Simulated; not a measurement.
# AsGa, PBE: a self-consistent calculation at fixed positions

Program: an electronic-structure code (development build), plane waves with its own PAW datasets. The cell is a known structure type with other elements put in, then strained and with its atoms displaced. It was generated, and needn't be a real material.

## Input

Lengths are in Å, energies in eV and positions fractional. Keys for the starting density, mixing and convergence are left out.

```yaml
crystal:
  lattice:
    - [1.876836, 3.294394, -0.065729]
    - [-1.839339, 3.272745, -0.087819]
    - [0.007324, -2.268598, 3.420872]
  atoms:
    - { symbol: As, position: [0.131324, 0.004247, 0.059] }
    - { symbol: Ga, position: [0.545684, 0.453446, 0.404281] }
kpoints:
  mp_grid: { grid: [6, 6, 5], shift: [0.5, 0.5, 0.0] }
magnetization:
  spin_polarized: false
scf:
  occupations: { method: fermi_dirac, width: 0.0912 }
  lower_state_search: "off"
hamiltonian:
  pseudopotentials: { kind: paw }
  xc: pbe
basis:
  ecutwfc: 420
```

## Result

- Free energy: -8638.9852 eV per cell, -4319.4926 eV per atom (its zero depends on the PAW datasets)
- Energy extrapolated to zero smearing: -8638.9740 eV per cell
- Valence electrons: 28
- k-points at the start of the run: 90
- Spin: not polarised

Electrons near each atom are the smooth valence density's integral over a sphere (radii in Å: As 1.40, Ga 1.40). The spheres may overlap, only waves up to 11 Å⁻¹ are summed, and the values aren't ionic charges.

| Atom | Electrons |
|---|---|
| As 1 | 14.14 |
| Ga 2 | 12.06 |

Long-wave Fourier components of the smooth valence density, as its integral over the cell times exp(-iG·r), in electrons:

| h k l | d, Å | Re | Im |
|---|---|---|---|
| 0 0 1 | 3.367 | 2.16 | -9.39 |
| 1 1 -1 | 3.164 | 1.56 | 0.40 |
| 1 0 0 | 3.083 | -1.86 | -4.96 |
| 0 1 0 | 3.036 | 1.44 | -2.92 |
| 0 1 -1 | 2.756 | 17.1 | 0.56 |
| 1 0 -1 | 2.749 | 13.9 | -10.8 |
| 1 1 0 | 2.694 | 14.6 | -6.92 |
| 1 1 -2 | 2.048 | 9.80 | -7.40 |
| 1 0 1 | 1.982 | 9.14 | -4.39 |
| 0 1 1 | 1.954 | 10.7 | 2.65 |
| 2 1 -1 | 1.895 | 5.96 | -11.6 |
| 1 2 -1 | 1.875 | 12.0 | -5.17 |
| 1 -1 0 | 1.858 | 10.1 | -8.31 |
| 0 1 -2 | 1.737 | 0.83 | 8.94 |

This state isn't known to be the ground state.
